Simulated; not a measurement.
# Au4Gd4, PBE +U: a self-consistent calculation at fixed positions

Program: an electronic-structure code (development build), plane waves with its own PAW datasets. The cell is strained, with displaced atoms. It was generated, and needn't be a real material.

## Input

Lengths are in Å, energies in eV and positions fractional. Keys for the starting density, mixing and convergence are left out.

```yaml
crystal:
  lattice:
    - [3.546921, 3.640229, -3.496388]
    - [-3.545019, 3.661634, 3.519695]
    - [3.663506, 0.012604, 3.625578]
  atoms:
    - { symbol: Au, position: [0.003977, 0.997413, 0.020532] }
    - { symbol: Au, position: [0.458891, 0.473463, 0.010318] }
    - { symbol: Au, position: [0.76511, 0.255316, 0.497514] }
    - { symbol: Au, position: [0.259495, 0.735193, 0.483537] }
    - { symbol: Gd, position: [0.244334, 0.267931, 0.507] }
    - { symbol: Gd, position: [0.747873, 0.750371, 0.498232] }
    - { symbol: Gd, position: [0.482263, 0.98855, 0.977491] }
    - { symbol: Gd, position: [0.997319, 0.475107, 0.977311] }
kpoints:
  mp_grid: { grid: [3, 3, 4], shift: [0.0, 0.5, 0.0] }
magnetization:
  spin_polarized: true
scf:
  occupations: { method: fermi_dirac }
hamiltonian:
  pseudopotentials: { kind: paw }
  xc: pbe
  hubbard:
    projectors: all-electron-ortho-atomic
    sites: [{ species: Gd, l: f, u_eff: 3.73 }]
basis:
  ecutwfc: 420
```

## Result

- Free energy: -89931.9283 eV per cell, -11241.4910 eV per atom (its zero depends on the PAW datasets)
- Energy extrapolated to zero smearing: -89931.8401 eV per cell
- Valence electrons: 148
- k-points at the start of the run: 19
- Spin: collinear
- Total spin moment of the cell: about 0.1 μB

Electrons near each atom are the smooth valence density's integral over a sphere (radii in Å: Au 1.40, Gd 1.40). The spheres may overlap, only waves up to 11 Å⁻¹ are summed, and the values aren't ionic charges. The spin moments are the program's own, from other spheres that don't overlap.

| Atom | Electrons | Spin moment, μB |
|---|---|---|
| Au 1 | 17.89 | 0.00 |
| Au 2 | 17.92 | 0.00 |
| Au 3 | 17.90 | 0.00 |
| Au 4 | 17.91 | 0.00 |
| Gd 5 | 15.76 | -7.09 |
| Gd 6 | 15.67 | -7.13 |
| Gd 7 | 15.68 | 7.13 |
| Gd 8 | 15.74 | 7.10 |

Long-wave Fourier components of the smooth valence density, as the integral over the cell of the density times exp(-iG·r), in electrons:

| h k l | d, Å | Re | Im |
|---|---|---|---|
| 0 1 0 | 5.904 | -3.41 | -3.75 |
| 1 0 0 | 5.880 | 1.57 | -6.16 |
| 0 0 1 | 5.154 | -0.36 | -0.43 |
| 1 -1 0 | 4.988 | 0.12 | 7.95 |
| 1 0 1 | 3.896 | -0.98 | -6.00 |
| 0 1 -1 | 3.887 | 1.44 | -2.26 |
| 0 1 1 | 3.878 | 5.34 | -3.93 |
| 1 0 -1 | 3.856 | 0.34 | -4.34 |
| 1 1 0 | 3.651 | 5.44 | 0.74 |
| 1 -1 1 | 3.603 | 6.36 | -7.01 |
| 1 -1 -1 | 3.565 | 6.39 | 1.02 |
| 1 -2 0 | 3.031 | -0.38 | -3.20 |
| 2 -1 0 | 3.021 | 2.91 | -1.94 |
| 1 1 1 | 2.986 | 0.29 | -5.19 |

This state isn't known to be the ground state.
